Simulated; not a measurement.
# SiF3Ni, PBE +U: a self-consistent calculation at fixed positions

Program: an electronic-structure code (development build), plane waves with its own PAW datasets. The cell is a known structure type with other elements put in, then strained and with its atoms displaced. It was generated, and needn't be a real material.

## Input

Lengths are in Å, energies in eV and positions fractional. Keys for the starting density, mixing and convergence are left out.

```yaml
crystal:
  lattice:
    - [3.69867, -0.000202, 0.023758]
    - [-0.000202, 3.69058, 0.001485]
    - [0.023758, 0.001485, 3.701701]
  atoms:
    - { symbol: Si, position: [0.003756, 0.002343, 0.004751] }
    - { symbol: F, position: [0.998837, 0.491131, 0.518009] }
    - { symbol: F, position: [0.496089, 9.5e-05, 0.491298] }
    - { symbol: F, position: [0.4934, 0.504386, 0.001559] }
    - { symbol: Ni, position: [0.489679, 0.497842, 0.493039], spin: 2.0 }
kpoints:
  mp_grid: { grid: [5, 5, 5], shift: [0.0, 0.5, 0.0] }
magnetization:
  spin_polarized: true
scf:
  occupations: { method: fermi_dirac, width: 0.0793 }
hamiltonian:
  pseudopotentials: { kind: paw }
  xc: pbe
  hubbard:
    projectors: all-electron-ortho-atomic
    sites: [{ species: Ni, l: d, u_eff: 5.18 }]
    double_counting: amf
basis:
  ecutwfc: 420
```

## Result

- Free energy: -8897.6399 eV per cell, -1779.5280 eV per atom (its zero depends on the PAW datasets)
- Energy extrapolated to zero smearing: -8897.6208 eV per cell
- Valence electrons: 43
- k-points at the start of the run: 63
- Spin: collinear
- Total spin moment of the cell: about 0.0 μB

Electrons near each atom are the smooth valence density's integral over a sphere (radii in Å: Si 1.40, F 0.96, Ni 1.38). The spheres may overlap, only waves up to 11 Å⁻¹ are summed, and the values aren't ionic charges. The spin moments are the program's own, from other spheres that don't overlap.

| Atom | Electrons | Spin moment, μB |
|---|---|---|
| Si 1 | 2.65 | -0.01 |
| F 2 | 6.81 | -0.06 |
| F 3 | 6.82 | 0.04 |
| F 4 | 6.82 | 0.01 |
| Ni 5 | 19.09 | 0.00 |

Eigenvalues of the Hubbard occupation matrices (spin up; spin down):

- Ni 5 3d: 0.12 0.99 1.00 1.00 1.00; 0.12 0.99 1.00 1.00 1.00

Long-wave Fourier components of the smooth valence density, as its integral over the cell times exp(-iG·r), in electrons:

| h k l | d, Å | Re | Im |
|---|---|---|---|
| 0 0 1 | 3.701 | -18.9 | -0.40 |
| 1 0 0 | 3.698 | -18.9 | -1.33 |
| 0 1 0 | 3.691 | -18.9 | -0.39 |
| 1 0 1 | 2.633 | 8.07 | 2.11 |
| 0 1 1 | 2.615 | 8.08 | 0.32 |
| 1 -1 0 | 2.613 | 8.08 | 1.10 |
| 0 1 -1 | 2.612 | 8.03 | 0.84 |
| 1 1 0 | 2.612 | 8.07 | 0.60 |
| 1 0 -1 | 2.600 | 8.10 | -0.73 |
| 1 1 1 | 2.144 | 2.02 | -1.23 |
| 1 -1 1 | 2.143 | 1.93 | -1.16 |
| 1 -1 -1 | 2.126 | 1.88 | 0.41 |
| 1 1 -1 | 2.125 | 1.84 | 0.34 |
| 0 0 2 | 1.851 | 20.6 | 0.37 |

This state isn't known to be the ground state.
